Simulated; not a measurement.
# B2Be, r2SCAN: a self-consistent calculation at fixed positions

Program: an electronic-structure code (development build), plane waves with its own PAW datasets. The cell is a known structure type with other elements put in, then strained and with its atoms displaced. It was generated, and needn't be a real material.

## Input

Lengths are in Å, energies in eV and positions fractional. Keys for the starting density, mixing and convergence are left out.

```yaml
crystal:
  lattice:
    - [2.698368, -0.000347, 0.016772]
    - [-1.349485, 2.298327, 0.005646]
    - [0.017709, 0.017109, 2.808155]
  atoms:
    - { symbol: B, position: [0.32468, 0.684466, 0.491052] }
    - { symbol: B, position: [0.638564, 0.338554, 0.46622] }
    - { symbol: Be, position: [0.991873, 0.998762, 0.053737] }
kpoints:
  mp_grid: { grid: [8, 8, 6], shift: [0.0, 0.0, 0.0] }
magnetization:
  spin_polarized: false
scf:
  occupations: { method: fermi_dirac }
  lower_state_search: "off"
hamiltonian:
  pseudopotentials: { kind: paw }
  xc: r2scan
basis:
  ecutwfc: 500
```

## Result

- Free energy: -404.9836 eV per cell, -134.9945 eV per atom (its zero depends on the PAW datasets)
- Energy extrapolated to zero smearing: -404.9776 eV per cell
- Valence electrons: 8
- k-points at the start of the run: 196
- Spin: not polarised

Electrons near each atom are the smooth valence density's integral over a sphere (radii in Å: B 1.15, Be 1.31). The spheres may overlap, only waves up to 11 Å⁻¹ are summed, and the values aren't ionic charges.

| Atom | Electrons |
|---|---|
| B 1 | 4.16 |
| B 2 | 4.19 |
| Be 3 | 3.05 |

Long-wave Fourier components of the smooth valence density, as its integral over the cell times exp(-iG·r), in electrons:

| h k l | d, Å | Re | Im |
|---|---|---|---|
| 0 0 1 | 2.808 | -2.33 | -0.62 |
| 1 -1 0 | 2.327 | -0.67 | -0.18 |
| 1 0 0 | 2.326 | -0.85 | -0.11 |
| 0 1 0 | 2.298 | -0.63 | 0.07 |
| 1 0 1 | 1.807 | 0.50 | 0.11 |
| 1 -1 1 | 1.796 | 0.29 | 0.09 |
| 0 1 1 | 1.789 | 0.28 | 0.01 |
| 1 -1 -1 | 1.788 | 0.40 | 0.03 |
| 1 0 -1 | 1.777 | 0.37 | 0.00 |
| 0 1 -1 | 1.768 | 0.32 | -0.07 |
| 0 0 2 | 1.404 | 0.11 | 0.13 |
| 2 -1 0 | 1.349 | -0.21 | -0.05 |
| 1 -2 0 | 1.333 | -0.29 | -0.06 |
| 1 1 0 | 1.332 | -0.25 | -0.01 |

This state isn't known to be the ground state.
